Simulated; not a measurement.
# Sc3P3C3, a composed functional: a self-consistent calculation at fixed positions

Program: an electronic-structure code (development build), plane waves with its own PAW datasets. The cell is a known structure type with other elements put in, then strained and with its atoms displaced. It was generated, and needn't be a real material.

## Input

Lengths are in Å, energies in eV and positions fractional. Keys for the starting density, mixing and convergence are left out.

```yaml
crystal:
  lattice:
    - [6.397497, 0.037042, 0.139119]
    - [-3.166669, 5.473463, -0.066389]
    - [0.07151, 0.001882, 3.289477]
  atoms:
    - { symbol: Sc, position: [0.246708, 0.003246, 0.972001] }
    - { symbol: Sc, position: [0.74467, 0.762017, 0.015144] }
    - { symbol: Sc, position: [0.006414, 0.259175, 0.002234] }
    - { symbol: P, position: [0.358133, 0.668779, 0.997954] }
    - { symbol: P, position: [0.676693, 0.335751, 0.984397] }
    - { symbol: C, position: [0.593498, 0.010843, 0.488599] }
    - { symbol: C, position: [0.42695, 0.422771, 0.501159] }
    - { symbol: C, position: [0.005602, 0.589583, 0.480357] }
    - { symbol: P, position: [0.000126, 0.001555, 0.486077] }
kpoints:
  mp_grid: { grid: [2, 2, 4], shift: [0, 0, 0] }
magnetization:
  spin_polarized: false
scf:
  occupations: { method: fermi_dirac }
hamiltonian:
  pseudopotentials: { kind: paw }
  xc: { preset: r2scan0, exx: 0.365 }
total_charge: 1
basis:
  ecutwfc: 500
```

## Result

The hybrid ran on the mesh above. Its free energy and density were then corrected to a 3×4×6 mesh, by adding the change that an r2SCAN run showed between the two meshes.

- Free energy: -9448.0451 eV per cell, -1049.7828 eV per atom (its zero depends on the PAW datasets)
- Valence electrons: 59
- k-points at the start of the run: 12
- Spin: not polarised

Electrons near each atom are the smooth valence density's integral over a sphere (radii in Å: Sc 1.40, P 1.39, C 1.06). The spheres may overlap, only waves up to 11 Å⁻¹ are summed, and the values aren't ionic charges.

| Atom | Electrons |
|---|---|
| Sc 1 | 10.01 |
| Sc 2 | 10.23 |
| Sc 3 | 10.11 |
| P 4 | 4.55 |
| P 5 | 4.44 |
| C 6 | 3.22 |
| C 7 | 3.21 |
| C 8 | 3.17 |
| P 9 | 5.65 |

Long-wave Fourier components of the smooth valence density, as its integral over the cell times exp(-iG·r), in electrons:

| h k l | d, Å | Re | Im |
|---|---|---|---|
| 1 0 0 | 5.553 | 6.30 | 0.35 |
| 1 -1 0 | 5.497 | 7.17 | 1.27 |
| 0 1 0 | 5.492 | 6.82 | -0.16 |
| 0 0 1 | 3.287 | 14.7 | 0.00 |
| 2 -1 0 | 3.196 | -4.67 | 7.86 |
| 1 1 0 | 3.193 | -3.72 | -8.86 |
| 1 -2 0 | 3.161 | -2.08 | -9.71 |
| 1 0 1 | 2.877 | 5.77 | -0.52 |
| 1 -1 1 | 2.868 | 5.80 | 0.60 |
| 0 1 1 | 2.821 | 5.02 | 0.78 |
| 0 1 -1 | 2.820 | 3.50 | -0.84 |
| 1 0 -1 | 2.783 | 2.52 | 0.32 |
| 2 0 0 | 2.776 | -1.19 | -1.30 |
| 1 -1 -1 | 2.776 | 3.25 | 1.39 |

This state isn't known to be the ground state.
